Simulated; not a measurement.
# Rb2O6N2, a composed functional: a self-consistent calculation at fixed positions

Program: an electronic-structure code (development build), plane waves with its own PAW datasets. The cell is strained, with displaced atoms. It was generated, and needn't be a real material.

## Input

Lengths are in Å, energies in eV and positions fractional. Keys for the starting density, mixing and convergence are left out.

```yaml
crystal:
  lattice:
    - [5.513625, -0.041217, 0.004889]
    - [-0.037682, 5.070252, -0.040473]
    - [0.004139, -0.037481, 4.761351]
  atoms:
    - { symbol: Rb, position: [0.979825, 0.53582, 0.587098] }
    - { symbol: Rb, position: [0.511519, 0.976733, 0.389416] }
    - { symbol: O, position: [0.01498, 0.00788, 0.26465] }
    - { symbol: O, position: [0.505561, 0.48191, 0.760389] }
    - { symbol: O, position: [0.189483, 0.00312, 0.870506] }
    - { symbol: O, position: [0.807837, 0.997725, 0.844903] }
    - { symbol: O, position: [0.686, 0.490648, 0.117979] }
    - { symbol: O, position: [0.299494, 0.508856, 0.096661] }
    - { symbol: "N", position: [0.001376, 0.996532, 0.999979] }
    - { symbol: "N", position: [0.485261, 0.474693, 0.999288] }
kpoints:
  mp_grid: { grid: [3, 4, 4], shift: [0.5, 0.0, 0.0] }
magnetization:
  spin_polarized: false
scf:
  occupations: { method: fermi_dirac, width: 0.0763 }
  lower_state_search: "off"
hamiltonian:
  pseudopotentials: { kind: paw }
  xc: { exchange: { pbe: 0.23, slater: 0.77 }, correlation: lyp }
basis:
  ecutwfc: 420
```

## Result

- Free energy: -10373.5720 eV per cell, -1037.3572 eV per atom (its zero depends on the PAW datasets)
- Energy extrapolated to zero smearing: -10373.5720 eV per cell
- Valence electrons: 64
- k-points at the start of the run: 26
- Spin: not polarised

Electrons near each atom are the smooth valence density's integral over a sphere (radii in Å: Rb 1.40, O 0.95, N 1.02). The spheres may overlap, only waves up to 11 Å⁻¹ are summed, and the values aren't ionic charges.

| Atom | Electrons |
|---|---|
| Rb 1 | 7.48 |
| Rb 2 | 7.47 |
| O 3 | 5.93 |
| O 4 | 6.27 |
| O 5 | 6.06 |
| O 6 | 5.86 |
| O 7 | 6.02 |
| O 8 | 6.26 |
| N 9 | 6.73 |
| N 10 | 7.74 |

Long-wave Fourier components of the smooth valence density, as the integral over the cell of the density times exp(-iG·r), in electrons:

| h k l | d, Å | Re | Im |
|---|---|---|---|
| 1 0 0 | 5.513 | 0.12 | 0.55 |
| 0 1 0 | 5.069 | 0.13 | 0.94 |
| 0 0 1 | 4.761 | 12.3 | 0.92 |
| 1 -1 0 | 3.760 | 13.2 | -1.82 |
| 1 1 0 | 3.704 | 13.4 | 0.88 |
| 1 0 1 | 3.606 | -2.40 | -1.03 |
| 1 0 -1 | 3.600 | -0.78 | -3.20 |
| 0 1 -1 | 3.498 | -2.00 | -0.17 |
| 0 1 1 | 3.443 | -1.64 | -3.68 |
| 1 -1 1 | 2.969 | 16.9 | 1.69 |
| 1 1 -1 | 2.939 | 18.6 | -0.07 |
| 1 -1 -1 | 2.932 | 14.7 | -1.33 |
| 1 1 1 | 2.909 | 14.2 | 1.34 |
| 2 0 0 | 2.757 | 8.05 | -0.92 |

This state isn't known to be the ground state.
